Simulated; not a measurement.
# ZrP, Hartree-Fock: a self-consistent calculation at fixed positions

Program: an electronic-structure code (development build), plane waves with its own PAW datasets. The cell is strained, with displaced atoms. It was generated, and needn't be a real material.

## Input

Lengths are in Å, energies in eV and positions fractional. Keys for the starting density, mixing and convergence are left out.

```yaml
crystal:
  lattice:
    - [-0.002249, 2.666512, 2.626428]
    - [2.632907, 0.022496, 2.601683]
    - [2.660003, 2.668863, -0.0046]
  atoms:
    - { symbol: Zr, position: [0.012064, 0.056206, 0.934012] }
    - { symbol: P, position: [0.448418, 0.483736, 0.561371] }
kpoints:
  mp_grid: { grid: [4, 4, 4], shift: [0, 0, 0] }
magnetization:
  spin_polarized: false
scf:
  occupations: { method: fermi_dirac, width: 0.1273 }
hamiltonian:
  pseudopotentials: { kind: paw }
  xc: hf
basis:
  ecutwfc: 420
```

## Result

The hybrid ran on the mesh above. Its free energy and density were then corrected to a 6×6×6 mesh, by adding the change that a PBE run showed between the two meshes.

- Free energy: -4880.5934 eV per cell, -2440.2967 eV per atom (its zero depends on the PAW datasets)
- Valence electrons: 17
- k-points at the start of the run: 36
- Spin: not polarised

Electrons near each atom are the smooth valence density's integral over a sphere (radii in Å: Zr 1.40, P 1.39). The spheres may overlap, only waves up to 11 Å⁻¹ are summed, and the values aren't ionic charges.

| Atom | Electrons |
|---|---|
| Zr 1 | 10.03 |
| P 2 | 5.18 |

Long-wave Fourier components of the smooth valence density, as its integral over the cell times exp(-iG·r), in electrons:

| h k l | d, Å | Re | Im |
|---|---|---|---|
| 0 0 1 | 3.061 | 3.61 | 3.22 |
| 1 0 0 | 3.058 | 4.04 | -1.13 |
| 1 1 1 | 3.054 | 3.90 | -0.17 |
| 0 1 0 | 3.020 | 3.56 | -2.27 |
| 1 0 1 | 2.656 | 6.00 | 1.56 |
| 0 1 1 | 2.647 | 6.19 | -0.06 |
| 1 1 0 | 2.616 | 5.53 | -1.47 |
| 1 1 2 | 1.884 | 2.71 | 0.97 |
| 1 0 -1 | 1.871 | 2.46 | -1.10 |
| 2 1 1 | 1.871 | 2.71 | -0.15 |
| 1 -1 0 | 1.866 | 2.76 | 0.78 |
| 0 1 -1 | 1.857 | 2.02 | -1.71 |
| 1 2 1 | 1.851 | 2.49 | -0.87 |
| 2 1 2 | 1.605 | 1.93 | 0.55 |

This state isn't known to be the ground state.
